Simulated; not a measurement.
# F6NaTl2Ni, RPBE +U: a self-consistent calculation at fixed positions

Program: an electronic-structure code (development build), plane waves with its own PAW datasets. The cell is a known structure type with other elements put in, then strained and with its atoms displaced. It was generated, and needn't be a real material.

## Input

Lengths are in Å, energies in eV and positions fractional. Keys for the starting density, mixing and convergence are left out.

```yaml
crystal:
  lattice:
    - [0.012434, 4.303717, 4.400226]
    - [4.21402, 0.121612, 4.291048]
    - [4.259729, 4.240248, 0.075903]
  atoms:
    - { symbol: F, position: [0.797641, 0.225301, 0.2226] }
    - { symbol: F, position: [0.189297, 0.762431, 0.221594] }
    - { symbol: F, position: [0.22636, 0.753588, 0.772488] }
    - { symbol: F, position: [0.818434, 0.266605, 0.712452] }
    - { symbol: F, position: [0.275096, 0.216521, 0.765711] }
    - { symbol: F, position: [0.766579, 0.741097, 0.25902] }
    - { symbol: Na, position: [0.522598, 0.500632, 0.485829] }
    - { symbol: Tl, position: [0.245224, 0.253738, 0.257099] }
    - { symbol: Tl, position: [0.749003, 0.784532, 0.716352] }
    - { symbol: Ni, position: [0.045711, 0.956638, 0.988134] }
kpoints:
  mp_grid: { grid: [4, 4, 4], shift: [0.5, 0.5, 0.0] }
magnetization:
  spin_polarized: false
scf:
  occupations: { method: fermi_dirac, width: 0.0296 }
  lower_state_search: "off"
hamiltonian:
  pseudopotentials: { kind: paw }
  xc: rpbe
  hubbard:
    projectors: all-electron-ortho-atomic
    sites: [{ species: Ni, l: d, u_eff: 4.22 }]
basis:
  ecutwfc: 420
```

## Result

- Free energy: -35113.8520 eV per cell, -3511.3852 eV per atom (its zero depends on the PAW datasets)
- Energy extrapolated to zero smearing: -35113.8369 eV per cell
- Valence electrons: 95
- k-points at the start of the run: 32
- Spin: not polarised

Electrons near each atom are the smooth valence density's integral over a sphere (radii in Å: F 0.96, Na 1.40, Tl 1.40, Ni 1.38). The spheres may overlap, only waves up to 11 Å⁻¹ are summed, and the values aren't ionic charges.

| Atom | Electrons |
|---|---|
| F 1 | 6.65 |
| F 2 | 6.84 |
| F 3 | 6.73 |
| F 4 | 6.66 |
| F 5 | 6.65 |
| F 6 | 6.66 |
| Na 7 | 8.48 |
| Tl 8 | 11.12 |
| Tl 9 | 11.14 |
| Ni 10 | 18.71 |

Eigenvalues of the Hubbard occupation matrices (for one spin):

- Ni 10 3d: 0.36 0.72 1.00 1.00 1.00

Long-wave Fourier components of the smooth valence density, as its integral over the cell times exp(-iG·r), in electrons:

| h k l | d, Å | Re | Im |
|---|---|---|---|
| 1 1 1 | 4.987 | 13.9 | 1.84 |
| 1 0 0 | 4.966 | 15.3 | -3.48 |
| 0 0 1 | 4.870 | 7.38 | 0.24 |
| 0 1 0 | 4.800 | 11.2 | 4.07 |
| 1 1 0 | 4.304 | 15.5 | -0.94 |
| 0 1 1 | 4.230 | 16.2 | 7.57 |
| 1 0 1 | 4.208 | 17.5 | -10.8 |
| 2 1 1 | 3.077 | 26.2 | -3.42 |
| 1 0 -1 | 3.030 | 21.3 | -8.01 |
| 1 2 1 | 3.005 | 21.2 | 0.61 |
| 1 1 2 | 3.005 | 23.9 | -2.09 |
| 1 -1 0 | 2.963 | 21.5 | -8.20 |
| 0 1 -1 | 2.946 | 22.4 | 0.85 |
| 2 1 0 | 2.620 | 15.1 | -3.10 |

This state isn't known to be the ground state.
